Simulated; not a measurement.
# Pb2Pd4Pr4, a composed functional +U: a self-consistent calculation at fixed positions

Program: an electronic-structure code (development build), plane waves with its own PAW datasets. The cell is strained, with displaced atoms. It was generated, and needn't be a real material.

## Input

Lengths are in Å, energies in eV and positions fractional. Keys for the starting density, mixing and convergence are left out.

```yaml
crystal:
  lattice:
    - [7.910837, 0.225655, -0.017608]
    - [0.225655, 7.7877, 0.140861]
    - [-0.008575, 0.068597, 3.80934]
  atoms:
    - { symbol: Pb, position: [0.006008, 0.99251, 0.006506] }
    - { symbol: Pb, position: [0.501918, 0.507953, 0.016193] }
    - { symbol: Pd, position: [0.365631, 0.893995, 0.007931] }
    - { symbol: Pd, position: [0.117607, 0.371442, 0.984355] }
    - { symbol: Pd, position: [0.599964, 0.131352, 0.984245] }
    - { symbol: Pd, position: [0.87857, 0.63656, 0.014799] }
    - { symbol: Pr, position: [0.175901, 0.676857, 0.484157] }
    - { symbol: Pr, position: [0.317797, 0.171192, 0.524946] }
    - { symbol: Pr, position: [0.853627, 0.295851, 0.500977] }
    - { symbol: Pr, position: [0.685582, 0.826738, 0.517793] }
kpoints:
  mp_grid: { grid: [3, 3, 5], shift: [0.5, 0.0, 0.5] }
magnetization:
  spin_polarized: false
scf:
  occupations: { method: methfessel_paxton, width: 0.1373 }
hamiltonian:
  pseudopotentials: { kind: paw }
  xc: { exchange: b88, correlation: lyp }
  hubbard:
    projectors: atomic
    sites:
      - { species: Pd, l: d, u_eff: 2.56 }
      - { species: Pr, l: f, u_eff: 6.23 }
basis:
  ecutwfc: 420
```

## Result

- Free energy: -79633.0263 eV per cell, -7963.3026 eV per atom (its zero depends on the PAW datasets)
- Energy extrapolated to zero smearing: -79633.0263 eV per cell
- Valence electrons: 152
- k-points at the start of the run: 23
- Spin: not polarised

Electrons near each atom are the smooth valence density's integral over a sphere (radii in Å: Pb 1.40, Pd 1.40, Pr 1.40). The spheres may overlap, only waves up to 11 Å⁻¹ are summed, and the values aren't ionic charges.

| Atom | Electrons |
|---|---|
| Pb 1 | 12.24 |
| Pb 2 | 12.12 |
| Pd 3 | 17.51 |
| Pd 4 | 17.53 |
| Pd 5 | 17.46 |
| Pd 6 | 17.48 |
| Pr 7 | 10.42 |
| Pr 8 | 10.50 |
| Pr 9 | 10.42 |
| Pr 10 | 10.43 |

Eigenvalues of the Hubbard occupation matrices (for one spin):

- Pd 3 4d: 0.97 0.97 0.97 0.98 0.98
- Pd 4 4d: 0.97 0.97 0.97 0.97 0.98
- Pd 5 4d: 0.97 0.97 0.97 0.98 0.98
- Pd 6 4d: 0.97 0.97 0.97 0.98 0.98
- Pr 7 4f: 0.01 0.01 0.01 0.01 0.01 0.01 1.00
- Pr 8 4f: 0.01 0.01 0.01 0.01 0.01 0.01 1.00
- Pr 9 4f: 0.01 0.01 0.01 0.01 0.01 0.01 1.00
- Pr 10 4f: 0.00 0.01 0.01 0.01 0.01 0.01 1.00

Long-wave Fourier components of the smooth valence density, as its integral over the cell times exp(-iG·r), in electrons:

| h k l | d, Å | Re | Im |
|---|---|---|---|
| 1 0 0 | 7.901 | 2.57 | -3.73 |
| 0 1 0 | 7.774 | 4.38 | -0.81 |
| 1 1 0 | 5.708 | -19.4 | -0.27 |
| 1 -1 0 | 5.388 | -14.6 | -3.22 |
| 2 0 0 | 3.950 | 6.76 | 1.15 |
| 0 2 0 | 3.887 | -0.99 | -2.31 |
| 0 0 1 | 3.807 | 43.9 | 0.72 |
| 2 1 0 | 3.607 | -18.2 | -3.22 |
| 1 2 0 | 3.570 | 11.6 | -1.01 |
| 0 1 1 | 3.470 | 4.43 | 2.10 |
| 2 -1 0 | 3.443 | 14.8 | 8.05 |
| 1 0 -1 | 3.438 | -1.91 | -0.51 |
| 1 0 1 | 3.422 | -1.71 | -2.52 |
| 1 -2 0 | 3.411 | -22.1 | -8.96 |

This state isn't known to be the ground state.
